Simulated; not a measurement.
# TbF8Ga2, PBE: a self-consistent calculation at fixed positions

Program: an electronic-structure code (development build), plane waves with its own PAW datasets. The cell is a known structure type with other elements put in, at an estimated volume. It was generated, and needn't be a real material.

## Input

Lengths are in Å, energies in eV and positions fractional. Keys for the starting density, mixing and convergence are left out.

```yaml
crystal:
  lattice:
    - [0.0, 5.207993, 0.0]
    - [6.499213, -2.603996, 0.0]
    - [1.841698, 0.0, -4.592009]
  atoms:
    - { symbol: Tb, position: [0.0, 0.0, 0.0] }
    - { symbol: F, position: [0.601, 0.202, 0.0727] }
    - { symbol: F, position: [0.399, 0.798, 0.9273] }
    - { symbol: F, position: [0.7704, 0.5408, 0.1493] }
    - { symbol: F, position: [0.2296, 0.4592, 0.8507] }
    - { symbol: F, position: [0.3872, 0.2308, 0.4677] }
    - { symbol: F, position: [0.1564, 0.7692, 0.5323] }
    - { symbol: F, position: [0.6128, 0.7692, 0.5323] }
    - { symbol: F, position: [0.8436, 0.2308, 0.4677] }
    - { symbol: Ga, position: [0.6531, 0.3062, 0.2916] }
    - { symbol: Ga, position: [0.3469, 0.6938, 0.7084] }
kpoints:
  mp_grid: { grid: [4, 3, 4], shift: [0.0, 0.0, 0.0] }
magnetization:
  spin_polarized: false
scf:
  occupations: { method: gaussian, width: 0.0158 }
  lower_state_search: "off"
hamiltonian:
  pseudopotentials: { kind: paw }
  xc: pbe
basis:
  ecutwfc: 420
```

## Result

- Free energy: -23956.4585 eV per cell, -2177.8599 eV per atom (its zero depends on the PAW datasets)
- Energy extrapolated to zero smearing: -23956.4507 eV per cell
- Valence electrons: 101
- k-points at the start of the run: 26
- Spin: not polarised

Electrons near each atom are the smooth valence density's integral over a sphere (radii in Å: Tb 1.40, F 0.96, Ga 1.40). The spheres may overlap, only waves up to 11 Å⁻¹ are summed, and the values aren't ionic charges.

| Atom | Electrons |
|---|---|
| Tb 1 | 16.69 |
| F 2 | 7.04 |
| F 3 | 7.04 |
| F 4 | 7.12 |
| F 5 | 7.12 |
| F 6 | 7.07 |
| F 7 | 7.07 |
| F 8 | 7.07 |
| F 9 | 7.07 |
| Ga 10 | 21.21 |
| Ga 11 | 21.21 |

Long-wave Fourier components of the smooth valence density, as its integral over the cell times exp(-iG·r), in electrons:

| h k l | d, Å | Re | Im |
|---|---|---|---|
| 0 1 0 | 6.032 | 2.47 | 0.00 |
| 1 -1 0 | 4.782 | -8.69 | 0.00 |
| 1 0 0 | 4.782 | -8.69 | 0.00 |
| 0 0 1 | 4.592 | 3.19 | 0.00 |
| 0 1 1 | 4.563 | -17.3 | 0.00 |
| 1 0 1 | 3.587 | 39.1 | 0.00 |
| 1 -1 -1 | 3.587 | 39.1 | 0.00 |
| 1 -2 0 | 3.183 | 31.3 | 0.00 |
| 1 1 0 | 3.183 | 31.3 | 0.00 |
| 0 1 -1 | 3.135 | 31.2 | 0.00 |
| 0 2 1 | 3.107 | 37.7 | 0.00 |
| 1 -1 1 | 3.092 | -17.1 | 0.00 |
| 1 0 -1 | 3.092 | -17.1 | 0.00 |
| 1 -2 -1 | 3.074 | 7.84 | 0.00 |

This state isn't known to be the ground state.
